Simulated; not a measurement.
# P8Cu4Y4, PBE: a self-consistent calculation at fixed positions

Program: an electronic-structure code (development build), plane waves with its own PAW datasets. The cell is strained, with displaced atoms. It was generated, and needn't be a real material.

## Input

Lengths are in Å, energies in eV and positions fractional. Keys for the starting density, mixing and convergence are left out.

```yaml
crystal:
  lattice:
    - [5.304812, 5.350004, 0.074431]
    - [2.665857, -2.688309, 0.013378]
    - [-0.09271, -0.043215, -9.714724]
  atoms:
    - { symbol: P, position: [0.124072, 0.249356, 0.982183] }
    - { symbol: P, position: [0.608336, 0.24191, 0.006759] }
    - { symbol: P, position: [0.389557, 0.746372, 0.994855] }
    - { symbol: P, position: [0.86034, 0.713604, 0.996729] }
    - { symbol: Cu, position: [0.137844, 0.251845, 0.512711] }
    - { symbol: Cu, position: [0.600528, 0.296397, 0.505653] }
    - { symbol: Cu, position: [0.384773, 0.71568, 0.486938] }
    - { symbol: Cu, position: [0.863515, 0.805587, 0.485232] }
    - { symbol: "Y", position: [0.137721, 0.717691, 0.759192] }
    - { symbol: "Y", position: [0.630676, 0.720793, 0.784217] }
    - { symbol: "Y", position: [0.363776, 0.263239, 0.233712] }
    - { symbol: "Y", position: [0.857418, 0.249357, 0.238379] }
    - { symbol: P, position: [0.124842, 0.760273, 0.339946] }
    - { symbol: P, position: [0.608271, 0.68669, 0.336128] }
    - { symbol: P, position: [0.371012, 0.231984, 0.649585] }
    - { symbol: P, position: [0.842675, 0.244413, 0.670285] }
kpoints:
  mp_grid: { grid: [3, 5, 2], shift: [0.5, 0.5, 0.5] }
magnetization:
  spin_polarized: false
scf:
  occupations: { method: fermi_dirac }
  lower_state_search: "off"
hamiltonian:
  pseudopotentials: { kind: paw }
  xc: pbe
basis:
  ecutwfc: 420
```

## Result

- Free energy: -47953.3900 eV per cell, -2997.0869 eV per atom (its zero depends on the PAW datasets)
- Energy extrapolated to zero smearing: -47953.3100 eV per cell
- Valence electrons: 160
- k-points at the start of the run: 15
- Spin: not polarised

Electrons near each atom are the smooth valence density's integral over a sphere (radii in Å: P 1.39, Cu 1.40, Y 1.40). The spheres may overlap, only waves up to 11 Å⁻¹ are summed, and the values aren't ionic charges.

| Atom | Electrons |
|---|---|
| P 1 | 4.33 |
| P 2 | 4.55 |
| P 3 | 4.49 |
| P 4 | 4.40 |
| Cu 5 | 18.81 |
| Cu 6 | 19.02 |
| Cu 7 | 19.02 |
| Cu 8 | 18.65 |
| Y 9 | 8.93 |
| Y 10 | 9.06 |
| Y 11 | 9.02 |
| Y 12 | 8.92 |
| P 13 | 4.70 |
| P 14 | 4.91 |
| P 15 | 4.93 |
| P 16 | 4.63 |

Long-wave Fourier components of the smooth valence density, as its integral over the cell times exp(-iG·r), in electrons:

| h k l | d, Å | Re | Im |
|---|---|---|---|
| 0 0 1 | 9.713 | -60.6 | -0.77 |
| 1 0 0 | 7.533 | -6.94 | -1.05 |
| 1 0 -1 | 6.011 | 2.04 | 1.82 |
| 1 0 1 | 5.896 | 4.46 | 3.57 |
| 0 0 2 | 4.857 | 43.7 | 4.28 |
| 1 0 -2 | 4.119 | -2.15 | -0.28 |
| 1 0 2 | 4.045 | -7.60 | -2.23 |
| 0 1 0 | 3.786 | -6.86 | -1.12 |
| 2 0 0 | 3.766 | -2.11 | 0.30 |
| 0 1 -1 | 3.536 | 14.0 | 2.69 |
| 2 0 -1 | 3.535 | -22.2 | -0.59 |
| 0 1 1 | 3.519 | -9.81 | 0.10 |
| 2 0 1 | 3.488 | 19.1 | -1.85 |
| 1 -1 0 | 3.394 | 13.6 | 2.90 |

This state isn't known to be the ground state.
